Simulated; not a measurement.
# Cu2W4S8, a composed functional: a self-consistent calculation at fixed positions

Program: an electronic-structure code (development build), plane waves with its own PAW datasets. The cell is a known structure type with other elements put in, then strained and with its atoms displaced. It was generated, and needn't be a real material.

## Input

Lengths are in Å, energies in eV and positions fractional. Keys for the starting density, mixing and convergence are left out.

```yaml
crystal:
  lattice:
    - [-0.004786, 5.096801, 5.020671]
    - [4.925315, 0.019076, 4.996809]
    - [4.904795, 5.052419, 0.039597]
  atoms:
    - { symbol: Cu, position: [0.108162, 0.132011, 0.129102] }
    - { symbol: Cu, position: [0.871767, 0.871095, 0.881857] }
    - { symbol: W, position: [0.492659, 0.506366, 0.503616] }
    - { symbol: W, position: [0.007039, 0.485782, 0.49299] }
    - { symbol: W, position: [0.49827, 0.503392, 0.991412] }
    - { symbol: W, position: [0.499871, 0.0016, 0.494828] }
    - { symbol: S, position: [0.247869, 0.252772, 0.259169] }
    - { symbol: S, position: [0.270065, 0.739595, 0.733939] }
    - { symbol: S, position: [0.269199, 0.249645, 0.735724] }
    - { symbol: S, position: [0.740718, 0.25431, 0.762912] }
    - { symbol: S, position: [0.738966, 0.242753, 0.251311] }
    - { symbol: S, position: [0.735891, 0.755591, 0.752204] }
    - { symbol: S, position: [0.234972, 0.74077, 0.272457] }
    - { symbol: S, position: [0.733067, 0.747247, 0.262932] }
kpoints:
  mp_grid: { grid: [3, 3, 3], shift: [0.5, 0.0, 0.0] }
magnetization:
  spin_polarized: false
scf:
  occupations: { method: fermi_dirac, width: 0.1085 }
  lower_state_search: "off"
hamiltonian:
  pseudopotentials: { kind: paw }
  xc:
    exchange: { pbe: { weight: 1.0, kappa: 1.215, mu: 0.1136 } }
    correlation: pbesol
basis:
  ecutwfc: 420
```

## Result

- Free energy: -61218.4814 eV per cell, -4372.7487 eV per atom (its zero depends on the PAW datasets)
- Energy extrapolated to zero smearing: -61218.3030 eV per cell
- Valence electrons: 142
- k-points at the start of the run: 14
- Spin: not polarised

Electrons near each atom are the smooth valence density's integral over a sphere (radii in Å: Cu 1.40, W 1.40, S 1.32). The spheres may overlap, only waves up to 11 Å⁻¹ are summed, and the values aren't ionic charges.

| Atom | Electrons |
|---|---|
| Cu 1 | 19.02 |
| Cu 2 | 19.03 |
| W 3 | 12.55 |
| W 4 | 12.43 |
| W 5 | 12.44 |
| W 6 | 12.54 |
| S 7 | 5.64 |
| S 8 | 5.66 |
| S 9 | 5.58 |
| S 10 | 5.59 |
| S 11 | 5.61 |
| S 12 | 5.52 |
| S 13 | 5.54 |
| S 14 | 5.64 |

Long-wave Fourier components of the smooth valence density, as its integral over the cell times exp(-iG·r), in electrons:

| h k l | d, Å | Re | Im |
|---|---|---|---|
| 1 0 0 | 5.789 | 0.57 | 0.49 |
| 1 1 1 | 5.782 | -0.67 | 1.52 |
| 0 1 0 | 5.753 | 0.53 | -0.68 |
| 0 0 1 | 5.721 | 0.23 | -0.84 |
| 1 0 1 | 5.065 | 1.79 | 0.27 |
| 1 1 0 | 4.989 | 0.28 | 0.39 |
| 0 1 1 | 4.917 | -0.96 | -0.86 |
| 2 1 1 | 3.577 | -30.9 | -2.40 |
| 1 -1 0 | 3.537 | 30.8 | 4.91 |
| 0 1 -1 | 3.532 | 31.0 | 1.29 |
| 1 1 2 | 3.519 | -30.7 | -0.81 |
| 1 2 1 | 3.508 | -30.7 | -3.60 |
| 1 0 -1 | 3.496 | 30.8 | 6.81 |
| 2 0 1 | 3.056 | -34.5 | -1.54 |

This state isn't known to be the ground state.
